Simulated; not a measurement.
# Ga12Co4, r2SCAN: a self-consistent calculation at fixed positions

Program: an electronic-structure code (development build), plane waves with its own PAW datasets. The cell is strained, with displaced atoms. It was generated, and needn't be a real material.

## Input

Lengths are in Å, energies in eV and positions fractional. Keys for the starting density, mixing and convergence are left out.

```yaml
crystal:
  lattice:
    - [6.198323, 0.056312, -0.016808]
    - [0.056312, 6.044971, 0.095294]
    - [-0.017351, 0.098371, 6.30089]
  atoms:
    - { symbol: Ga, position: [0.166488, 0.168549, 0.285591] }
    - { symbol: Ga, position: [0.351349, 0.642109, 0.778827] }
    - { symbol: Ga, position: [0.79644, 0.873478, 0.22636] }
    - { symbol: Ga, position: [0.639863, 0.344608, 0.756599] }
    - { symbol: Ga, position: [0.648991, 0.3687, 0.263377] }
    - { symbol: Ga, position: [0.880849, 0.85188, 0.751168] }
    - { symbol: Ga, position: [0.373205, 0.653515, 0.259075] }
    - { symbol: Ga, position: [0.16701, 0.149995, 0.769292] }
    - { symbol: Co, position: [0.348441, 0.332402, 0.999667] }
    - { symbol: Co, position: [0.157646, 0.855053, 0.517021] }
    - { symbol: Co, position: [0.656381, 0.686691, 0.989776] }
    - { symbol: Co, position: [0.850336, 0.128871, 0.498576] }
    - { symbol: Ga, position: [0.996678, 0.489738, 0.006727] }
    - { symbol: Ga, position: [0.000131, 0.507811, 0.523038] }
    - { symbol: Ga, position: [0.472962, 0.967077, 0.4736] }
    - { symbol: Ga, position: [0.48941, 0.037552, 0.0025] }
kpoints:
  mp_grid: { grid: [3, 3, 3], shift: [0.5, 0.5, 0.0] }
magnetization:
  spin_polarized: false
scf:
  occupations: { method: fermi_dirac, width: 0.0252 }
  lower_state_search: "off"
hamiltonian:
  pseudopotentials: { kind: paw }
  xc: r2scan
basis:
  ecutwfc: 500
```

## Result

- Free energy: -66009.1393 eV per cell, -4125.5712 eV per atom (its zero depends on the PAW datasets)
- Energy extrapolated to zero smearing: -66009.1349 eV per cell
- Valence electrons: 224
- k-points at the start of the run: 14
- Spin: not polarised

Electrons near each atom are the smooth valence density's integral over a sphere (radii in Å: Ga 1.40, Co 1.39). The spheres may overlap, only waves up to 11 Å⁻¹ are summed, and the values aren't ionic charges.

| Atom | Electrons |
|---|---|
| Ga 1 | 12.31 |
| Ga 2 | 12.33 |
| Ga 3 | 12.43 |
| Ga 4 | 12.19 |
| Ga 5 | 12.20 |
| Ga 6 | 12.46 |
| Ga 7 | 12.27 |
| Ga 8 | 12.40 |
| Co 9 | 17.79 |
| Co 10 | 17.47 |
| Co 11 | 17.47 |
| Co 12 | 17.16 |
| Ga 13 | 12.12 |
| Ga 14 | 12.12 |
| Ga 15 | 12.52 |
| Ga 16 | 12.80 |

Long-wave Fourier components of the smooth valence density, as its integral over the cell times exp(-iG·r), in electrons:

| h k l | d, Å | Re | Im |
|---|---|---|---|
| 0 0 1 | 6.298 | 1.92 | 1.88 |
| 1 0 0 | 6.197 | -5.72 | -3.13 |
| 0 1 0 | 6.042 | 5.40 | -0.10 |
| 1 0 -1 | 4.431 | -38.8 | -5.94 |
| 0 1 1 | 4.430 | -33.9 | -4.19 |
| 1 0 1 | 4.405 | -29.5 | 11.7 |
| 1 1 0 | 4.367 | -0.54 | -1.13 |
| 0 1 -1 | 4.293 | -29.7 | -0.91 |
| 1 -1 0 | 4.287 | 10.9 | 1.14 |
| 1 1 1 | 3.620 | -45.7 | 12.9 |
| 1 -1 -1 | 3.588 | 25.4 | -0.58 |
| 1 1 -1 | 3.558 | -36.2 | 0.69 |
| 1 -1 1 | 3.501 | 43.1 | 1.21 |
| 0 0 2 | 3.149 | 15.8 | 8.92 |

This state isn't known to be the ground state.
